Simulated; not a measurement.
# O, PBE: a self-consistent calculation at fixed positions

Program: an electronic-structure code (development build), plane waves with its own PAW datasets. The system is an isolated atom, molecule or cluster in a periodic box.

## Input

Lengths are in Å, energies in eV and positions fractional. Keys for the starting density, mixing and convergence are left out.

```yaml
crystal:
  lattice:
    - [7.261343, 0.0, 0.0]
    - [0.0, 6.387549, 0.0]
    - [0.0, 0.0, 7.263822]
  atoms:
    - { symbol: O, position: [0.046023, 0.023921, 0.384936] }
kpoints:
  mp_grid: { grid: [1, 1, 1], shift: [0.0, 0.0, 0.0] }
magnetization:
  spin_polarized: false
scf:
  occupations: { method: fermi_dirac }
  lower_state_search: "off"
hamiltonian:
  pseudopotentials: { kind: paw }
  xc: pbe
basis:
  ecutwfc: 420
```

## Result

- Free energy: -560.3356 eV per cell, -560.3356 eV per atom (its zero depends on the PAW datasets)
- Energy extrapolated to zero smearing: -560.1446 eV per cell
- Valence electrons: 6
- k-points at the start of the run: 1
- Spin: not polarised

Electrons near each atom are the smooth valence density's integral over a sphere (radii in Å: O 0.95). The spheres may overlap, only waves up to 11 Å⁻¹ are summed, and the values aren't ionic charges.

| Atom | Electrons |
|---|---|
| O 1 | 5.00 |

Long-wave Fourier components of the smooth valence density, as its integral over the cell times exp(-iG·r), in electrons:

| h k l | d, Å | Re | Im |
|---|---|---|---|
| 0 0 1 | 7.264 | -4.21 | -3.71 |
| 1 0 0 | 7.261 | 5.38 | -1.60 |
| 0 1 0 | 6.388 | 5.44 | -0.82 |
| 1 0 1 | 5.135 | -4.77 | -2.21 |
| 1 0 -1 | 5.135 | -2.79 | 4.46 |
| 0 1 1 | 4.797 | -4.34 | -2.80 |
| 0 1 -1 | 4.797 | -3.32 | 3.96 |
| 1 1 0 | 4.796 | 4.67 | -2.20 |
| 1 -1 0 | 4.796 | 5.11 | -0.71 |
| 1 1 1 | 4.002 | -4.66 | -1.36 |
| 1 1 -1 | 4.002 | -1.93 | 4.45 |
| 1 -1 1 | 4.002 | -4.05 | -2.68 |
| 1 -1 -1 | 4.002 | -3.16 | 3.68 |
| 0 0 2 | 3.632 | 0.58 | 4.61 |

This state isn't known to be the ground state.
